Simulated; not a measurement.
# Pd2C, PBE0: a self-consistent calculation at fixed positions

Program: an electronic-structure code (development build), plane waves with its own PAW datasets. The cell is a known structure type with other elements put in, at an estimated volume. It was generated, and needn't be a real material.

## Input

Lengths are in Å, energies in eV and positions fractional. Keys for the starting density, mixing and convergence are left out.

```yaml
crystal:
  lattice:
    - [0.0, 3.637363, 0.0]
    - [3.637363, 0.0, 0.0]
    - [1.818681, 1.818681, -2.746909]
  atoms:
    - { symbol: Pd, position: [0.75, 0.25, 0.5] }
    - { symbol: Pd, position: [0.25, 0.75, 0.5] }
    - { symbol: C, position: [0.0, 0.0, 0.0] }
kpoints:
  mp_grid: { grid: [4, 4, 4], shift: [0, 0, 0] }
magnetization:
  spin_polarized: false
scf:
  occupations: { method: gaussian, width: 0.0127 }
hamiltonian:
  pseudopotentials: { kind: paw }
  xc: pbe0
basis:
  ecutwfc: 420
```

## Result

The hybrid ran on the mesh above. Its free energy and density were then corrected to a 6×6×7 mesh, by adding the change that a PBE run showed between the two meshes.

- Free energy: -14197.5609 eV per cell, -4732.5203 eV per atom (its zero depends on the PAW datasets)
- Valence electrons: 40
- k-points at the start of the run: 13
- Spin: not polarised

Electrons near each atom are the smooth valence density's integral over a sphere (radii in Å: Pd 1.40, C 1.06). The spheres may overlap, only waves up to 11 Å⁻¹ are summed, and the values aren't ionic charges.

| Atom | Electrons |
|---|---|
| Pd 1 | 17.66 |
| Pd 2 | 17.66 |
| C 3 | 3.53 |

Long-wave Fourier components of the smooth valence density, as its integral over the cell times exp(-iG·r), in electrons:

| h k l | d, Å | Re | Im |
|---|---|---|---|
| 0 1 0 | 3.033 | 2.24 | 0.00 |
| 0 1 1 | 3.033 | 2.24 | 0.00 |
| 1 0 0 | 3.033 | 2.24 | 0.00 |
| 1 0 1 | 3.033 | 2.24 | 0.00 |
| 0 0 1 | 2.747 | -19.6 | 0.00 |
| 1 1 1 | 2.572 | -18.5 | 0.00 |
| 1 -1 0 | 2.572 | -18.5 | 0.00 |
| 1 1 0 | 1.877 | 14.3 | 0.00 |
| 1 1 2 | 1.877 | 14.3 | 0.00 |
| 1 -1 1 | 1.877 | 14.3 | 0.00 |
| 1 -1 -1 | 1.877 | 14.3 | 0.00 |
| 0 2 1 | 1.819 | 13.5 | 0.00 |
| 2 0 1 | 1.819 | 13.5 | 0.00 |
| 0 1 2 | 1.636 | 0.48 | 0.00 |

This state isn't known to be the ground state.
